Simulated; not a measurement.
# Os3Hf3, PBE: a self-consistent calculation at fixed positions

Program: an electronic-structure code (development build), plane waves with its own PAW datasets. The cell is a slab in vacuum. It was generated, and needn't be a real material.

## Input

Lengths are in Å, energies in eV and positions fractional. Keys for the starting density, mixing and convergence are left out.

```yaml
crystal:
  lattice:
    - [3.382271, 0.0, 0.0]
    - [0.133042, 4.622722, 0.0]
    - [0.0, 0.0, 14.109748]
  atoms:
    - { symbol: Os, position: [0.483125, 0.732344, 0.081323] }
    - { symbol: Os, position: [0.493246, 0.224922, 0.235492] }
    - { symbol: Os, position: [0.511168, 0.719191, 0.403433] }
    - { symbol: Hf, position: [0.997987, 0.241784, 0.083399] }
    - { symbol: Hf, position: [0.00527, 0.746525, 0.239529] }
    - { symbol: Hf, position: [0.033239, 0.225514, 0.385828] }
kpoints:
  mp_grid: { grid: [5, 4, 1], shift: [0.0, 0.0, 0.0] }
magnetization:
  spin_polarized: false
scf:
  occupations: { method: fermi_dirac }
  lower_state_search: "off"
hamiltonian:
  pseudopotentials: { kind: paw }
  xc: pbe
basis:
  ecutwfc: 420
```

## Result

- Free energy: -81315.8386 eV per cell, -13552.6398 eV per atom (its zero depends on the PAW datasets)
- Energy extrapolated to zero smearing: -81315.7496 eV per cell
- Valence electrons: 126
- k-points at the start of the run: 11
- Spin: not polarised

Electrons near each atom are the smooth valence density's integral over a sphere (radii in Å: Os 1.40, Hf 1.40). The spheres may overlap, only waves up to 11 Å⁻¹ are summed, and the values aren't ionic charges.

| Atom | Electrons |
|---|---|
| Os 1 | 14.74 |
| Os 2 | 15.01 |
| Os 3 | 14.67 |
| Hf 4 | 24.03 |
| Hf 5 | 24.18 |
| Hf 6 | 24.06 |

Long-wave Fourier components of the smooth valence density, as its integral over the cell times exp(-iG·r), in electrons:

| h k l | d, Å | Re | Im |
|---|---|---|---|
| 0 0 1 | 14.110 | 6.73 | -86.7 |
| 0 0 2 | 7.055 | -10.2 | -1.60 |
| 0 0 3 | 4.703 | 7.78 | -31.1 |
| 0 1 0 | 4.623 | 2.07 | -8.62 |
| 0 1 1 | 4.393 | -2.96 | -3.58 |
| 0 1 -1 | 4.393 | 1.77 | 0.66 |
| 0 1 2 | 3.867 | 0.22 | -10.8 |
| 0 1 -2 | 3.867 | -3.88 | -12.7 |
| 0 0 4 | 3.527 | -12.9 | -5.30 |
| 1 0 0 | 3.381 | 25.1 | -5.10 |
| 0 1 3 | 3.297 | -22.2 | -7.32 |
| 0 1 -3 | 3.297 | 23.5 | -8.93 |
| 1 0 1 | 3.288 | -1.44 | -17.5 |
| 1 0 -1 | 3.288 | 5.72 | 20.5 |

This state isn't known to be the ground state.
